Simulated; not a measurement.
# YbLiRh2Sn8, a composed functional: a self-consistent calculation at fixed positions

Program: an electronic-structure code (development build), plane waves with its own PAW datasets. The cell is a crystal's, with a point defect. It was generated, and needn't be a real material.

## Input

Lengths are in Å, energies in eV and positions fractional. Keys for the starting density, mixing and convergence are left out.

```yaml
crystal:
  lattice:
    - [0.038378, 6.816412, 0.047451]
    - [6.702974, 0.038378, -0.026427]
    - [3.393471, 3.386466, -5.799877]
  atoms:
    - { symbol: Yb, position: [0.974929, 0.014374, 0.993093] }
    - { symbol: Li, position: [0.475404, 0.518522, 0.984783] }
    - { symbol: Rh, position: [0.221922, 0.275617, 0.522295] }
    - { symbol: Rh, position: [0.725874, 0.746134, 0.505016] }
    - { symbol: Sn, position: [0.721575, 0.525795, 0.265238] }
    - { symbol: Sn, position: [0.552178, 0.011003, 0.275724] }
    - { symbol: Sn, position: [0.997062, 0.195701, 0.280192] }
    - { symbol: Sn, position: [0.211773, 0.71257, 0.257171] }
    - { symbol: Sn, position: [0.745661, 0.294675, 0.752375] }
    - { symbol: Sn, position: [0.986564, 0.766809, 0.741257] }
    - { symbol: Sn, position: [0.478036, 0.949165, 0.738644] }
    - { symbol: Sn, position: [0.271777, 0.476958, 0.752024] }
kpoints:
  mp_grid: { grid: [3, 3, 3], shift: [0.5, 0.5, 0.5] }
magnetization:
  spin_polarized: false
scf:
  occupations: { method: fermi_dirac }
  lower_state_search: standard
hamiltonian:
  pseudopotentials: { kind: paw }
  xc: { exchange: r2scan, correlation: pbesol }
basis:
  ecutwfc: 500
```

## Result

- Free energy: -75252.9923 eV per cell, -6271.0827 eV per atom (its zero depends on the PAW datasets)
- Energy extrapolated to zero smearing: -75252.9077 eV per cell
- Valence electrons: 173
- k-points at the start of the run: 14
- Spin: not polarised

Electrons near each atom are the smooth valence density's integral over a sphere (radii in Å: Yb 1.40, Li 1.40, Rh 1.40, Sn 1.40). The spheres may overlap, only waves up to 11 Å⁻¹ are summed, and the values aren't ionic charges.

| Atom | Electrons |
|---|---|
| Yb 1 | 22.37 |
| Li 2 | 2.79 |
| Rh 3 | 16.18 |
| Rh 4 | 16.40 |
| Sn 5 | 12.26 |
| Sn 6 | 12.35 |
| Sn 7 | 12.26 |
| Sn 8 | 12.23 |
| Sn 9 | 12.26 |
| Sn 10 | 12.26 |
| Sn 11 | 12.28 |
| Sn 12 | 12.35 |

Long-wave Fourier components of the smooth valence density, as its integral over the cell times exp(-iG·r), in electrons:

| h k l | d, Å | Re | Im |
|---|---|---|---|
| 1 0 0 | 5.915 | 18.5 | 6.67 |
| 1 0 1 | 5.843 | 24.1 | -0.53 |
| 0 1 1 | 5.826 | 19.9 | -4.86 |
| 0 0 1 | 5.810 | -13.0 | 4.10 |
| 0 1 0 | 5.786 | 14.8 | 2.37 |
| 1 1 1 | 4.806 | 25.5 | 1.96 |
| 1 -1 0 | 4.752 | 18.6 | 13.3 |
| 1 1 0 | 3.711 | -0.46 | 1.00 |
| 1 -1 -1 | 3.706 | -5.60 | -2.91 |
| 1 1 2 | 3.696 | -4.76 | 3.25 |
| 1 -1 1 | 3.651 | -0.06 | 0.10 |
| 2 0 1 | 3.408 | 20.1 | 14.2 |
| 1 0 -1 | 3.388 | 10.3 | 3.05 |
| 0 1 2 | 3.365 | 16.4 | -2.05 |

This state isn't known to be the ground state.
